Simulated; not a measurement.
# Sm2Fe4, PBE +U: a self-consistent calculation at fixed positions

Program: an electronic-structure code (development build), plane waves with its own PAW datasets. The cell matches entry 1523022 of the Crystallography Open Database, at 0.981 times its volume per atom.

## Input

Lengths are in Å, energies in eV and positions fractional. Keys for the starting density, mixing and convergence are left out.

```yaml
crystal:
  lattice:
    - [0.0, 3.83012739, 3.83012739]
    - [3.83012739, 0.0, 3.83012739]
    - [3.83012739, 3.83012739, 0.0]
  atoms:
    - { symbol: Sm, position: [0.0, 0.0, 0.0] }
    - { symbol: Sm, position: [0.25, 0.25, 0.25] }
    - { symbol: Fe, position: [0.625, 0.625, 0.625] }
    - { symbol: Fe, position: [0.125, 0.625, 0.625] }
    - { symbol: Fe, position: [0.625, 0.625, 0.125] }
    - { symbol: Fe, position: [0.625, 0.125, 0.625] }
kpoints:
  mp_grid: { grid: [4, 4, 4], shift: [0.0, 0.0, 0.0] }
magnetization:
  spin_polarized: true
scf:
  occupations: { method: fermi_dirac }
hamiltonian:
  pseudopotentials: { kind: paw }
  xc: pbe
  hubbard:
    projectors: atomic
    sites:
      - { species: Fe, l: d, u_eff: 5.65 }
      - { species: Sm, l: f, u_eff: 5.66 }
basis:
  ecutwfc: 420
```

## Result

- Free energy: -34398.7281 eV per cell, -5733.1213 eV per atom (its zero depends on the PAW datasets)
- Energy extrapolated to zero smearing: -34398.6609 eV per cell
- Valence electrons: 96
- k-points at the start of the run: 36 (the crystal's symmetry wasn't imposed)
- Spin: collinear
- Total spin moment of the cell: about -7.4 μB

Electrons near each atom are the smooth valence density's integral over a sphere (radii in Å: Sm 1.40, Fe 1.40). The spheres may overlap, only waves up to 11 Å⁻¹ are summed, and the values aren't ionic charges. The spin moments are the program's own, from other spheres that don't overlap.

| Atom | Electrons | Spin moment, μB |
|---|---|---|
| Sm 1 | 13.97 | -6.02 |
| Sm 2 | 13.97 | -6.02 |
| Fe 3 | 15.44 | -2.95 |
| Fe 4 | 15.46 | 2.74 |
| Fe 5 | 15.46 | 2.73 |
| Fe 6 | 15.45 | 2.81 |

Long-wave Fourier components of the smooth valence density, as its integral over the cell times exp(-iG·r), in electrons:

| h k l | d, Å | Re | Im |
|---|---|---|---|
| 0 0 1 | 4.423 | -7.40 | 7.40 |
| 0 1 0 | 4.423 | -7.41 | 7.41 |
| 1 0 0 | 4.423 | -7.39 | 7.39 |
| 1 1 1 | 4.423 | -7.43 | -7.43 |
| 1 0 1 | 3.830 | 0.00 | 0.02 |
| 1 1 0 | 3.830 | 0.00 | 0.03 |
| 1 2 1 | 2.708 | 15.9 | 0.00 |
| 2 1 1 | 2.708 | 15.9 | 0.00 |
| 0 1 -1 | 2.708 | 15.9 | 0.00 |
| 1 0 -1 | 2.708 | 15.9 | 0.00 |
| 1 1 2 | 2.708 | 15.9 | 0.00 |
| 1 -1 0 | 2.708 | 15.9 | 0.00 |
| 1 1 -1 | 2.310 | 20.1 | -20.1 |
| 1 2 0 | 2.310 | 20.1 | 20.1 |

A later search on this cell and these settings reached a state 2.5 meV per atom lower, so the state above isn't the ground state. An open f shell has many self-consistent states, and a run often ends in a higher one.
